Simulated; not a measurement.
# O6La2Co2, PBE: a self-consistent calculation at fixed positions

Program: an electronic-structure code (development build), plane waves with its own PAW datasets. The cell matches entry 1533633 of the Crystallography Open Database, at 0.981 times its volume per atom.

## Input

Lengths are in Å, energies in eV and positions fractional. Keys for the starting density, mixing and convergence are left out.

```yaml
crystal:
  lattice:
    - [-2.73345046, 2.69859272, 3.79107662]
    - [2.59368168, -2.69859272, 3.79107662]
    - [2.73345046, 2.69859272, -3.79107662]
  atoms:
    - { symbol: O, position: [0.6932, 0.25, 0.9432] }
    - { symbol: O, position: [0.3068, 0.75, 0.0568] }
    - { symbol: La, position: [0.25019, 0.25, 0.50019] }
    - { symbol: La, position: [0.74981, 0.75, 0.49981] }
    - { symbol: O, position: [0.2625, 0.2534, 0.0573] }
    - { symbol: O, position: [0.8039, 0.2466, 0.5091] }
    - { symbol: O, position: [0.7375, 0.7466, 0.9427] }
    - { symbol: O, position: [0.1961, 0.7534, 0.4909] }
    - { symbol: Co, position: [0.5, 0.0, 0.0], spin: 3.0 }
    - { symbol: Co, position: [0.0, 0.5, 0.0], spin: -3.0 }
kpoints:
  mp_grid: { grid: [4, 4, 5], shift: [0.0, 0.0, 0.0] }
magnetization:
  spin_polarized: true
scf:
  occupations: { method: tetrahedron }
hamiltonian:
  pseudopotentials: { kind: paw }
  xc: pbe
basis:
  ecutwfc: 420
```

## Result

- Free energy: -26164.2624 eV per cell, -2616.4262 eV per atom (its zero depends on the PAW datasets)
- Valence electrons: 92
- k-points at the start of the run: 42
- Spin: collinear
- Total spin moment of the cell: about 0.0 μB

Electrons near each atom are the smooth valence density's integral over a sphere (radii in Å: O 0.95, La 1.40, Co 1.39). The spheres may overlap, only waves up to 11 Å⁻¹ are summed, and the values aren't ionic charges. The spin moments are the program's own, from other spheres that don't overlap.

| Atom | Electrons | Spin moment, μB |
|---|---|---|
| O 1 | 5.72 | 0.00 |
| O 2 | 5.72 | 0.00 |
| La 3 | 8.28 | 0.00 |
| La 4 | 8.28 | 0.00 |
| O 5 | 5.72 | 0.01 |
| O 6 | 5.72 | -0.01 |
| O 7 | 5.72 | 0.01 |
| O 8 | 5.72 | -0.01 |
| Co 9 | 17.87 | 0.01 |
| Co 10 | 17.87 | -0.01 |

Long-wave Fourier components of the smooth valence density, as the integral over the cell of the density times exp(-iG·r), in electrons:

| h k l | d, Å | Re | Im |
|---|---|---|---|
| 1 0 0 | 4.397 | -1.04 | 0.00 |
| 0 1 -1 | 4.397 | -1.04 | 0.00 |
| 1 1 -1 | 3.791 | -25.6 | 0.00 |
| 0 0 1 | 3.791 | 25.0 | 0.00 |
| 1 -1 0 | 3.791 | -25.0 | 0.00 |
| 1 -1 1 | 2.699 | -21.2 | 0.00 |
| 1 1 -2 | 2.698 | -20.9 | 0.00 |
| 2 0 -1 | 2.698 | 20.9 | 0.00 |
| 1 1 0 | 2.663 | -22.4 | 0.00 |
| 0 2 -1 | 2.663 | 22.4 | 0.00 |
| 1 -1 -1 | 2.663 | -22.3 | 0.00 |
| 2 -1 0 | 2.300 | -0.93 | 0.00 |
| 0 1 -2 | 2.300 | 0.93 | 0.00 |
| 1 0 1 | 2.289 | -10.6 | 0.00 |

This state isn't known to be the ground state.
